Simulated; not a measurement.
# SrAl4, r2SCAN: a self-consistent calculation at fixed positions

Program: an electronic-structure code (development build), plane waves with its own PAW datasets. The cell is a crystal's, with a point defect. It was generated, and needn't be a real material.

## Input

Lengths are in Å, energies in eV and positions fractional. Keys for the starting density, mixing and convergence are left out.

```yaml
crystal:
  lattice:
    - [-0.051024, 4.690297, 0.039238]
    - [4.50145, -0.051024, -0.009264]
    - [2.236777, 2.27066, -5.605924]
  atoms:
    - { symbol: Sr, position: [0.745488, 0.290965, 0.509304] }
    - { symbol: Al, position: [0.262016, 0.76085, 0.462678] }
    - { symbol: Al, position: [0.355465, 0.425781, 0.222554] }
    - { symbol: Al, position: [0.579455, 0.629422, 0.804193] }
    - { symbol: Al, position: [0.925966, 0.986632, 0.072921] }
kpoints:
  mp_grid: { grid: [4, 4, 3], shift: [0.0, 0.0, 0.0] }
magnetization:
  spin_polarized: false
scf:
  occupations: { method: fermi_dirac, width: 0.0194 }
  lower_state_search: "off"
hamiltonian:
  pseudopotentials: { kind: paw }
  xc: r2scan
basis:
  ecutwfc: 500
```

## Result

- Free energy: -5713.7369 eV per cell, -1142.7474 eV per atom (its zero depends on the PAW datasets)
- Energy extrapolated to zero smearing: -5713.7353 eV per cell
- Valence electrons: 22
- k-points at the start of the run: 26
- Spin: not polarised

Electrons near each atom are the smooth valence density's integral over a sphere (radii in Å: Sr 1.40, Al 1.40). The spheres may overlap, only waves up to 11 Å⁻¹ are summed, and the values aren't ionic charges.

| Atom | Electrons |
|---|---|
| Sr 1 | 8.29 |
| Al 2 | 2.01 |
| Al 3 | 2.24 |
| Al 4 | 2.04 |
| Al 5 | 1.64 |

Long-wave Fourier components of the smooth valence density, as the integral over the cell of the density times exp(-iG·r), in electrons:

| h k l | d, Å | Re | Im |
|---|---|---|---|
| 0 0 1 | 5.620 | -6.90 | -0.94 |
| 1 0 0 | 4.354 | -1.15 | 5.32 |
| 1 0 1 | 4.302 | -1.33 | -5.39 |
| 0 1 1 | 4.184 | 1.38 | 4.84 |
| 0 1 0 | 4.173 | -2.41 | -4.37 |
| 1 -1 0 | 3.284 | -3.62 | -0.61 |
| 1 1 1 | 3.212 | -3.44 | 1.32 |
| 1 0 -1 | 2.952 | 1.13 | -3.74 |
| 1 0 2 | 2.903 | 1.11 | 3.98 |
| 0 1 2 | 2.885 | -1.27 | -4.11 |
| 0 1 -1 | 2.874 | 1.27 | 4.06 |
| 1 -1 -1 | 2.853 | 4.68 | 1.65 |
| 1 -1 1 | 2.817 | 4.92 | 1.04 |
| 0 0 2 | 2.810 | 4.29 | -0.46 |

This state isn't known to be the ground state.
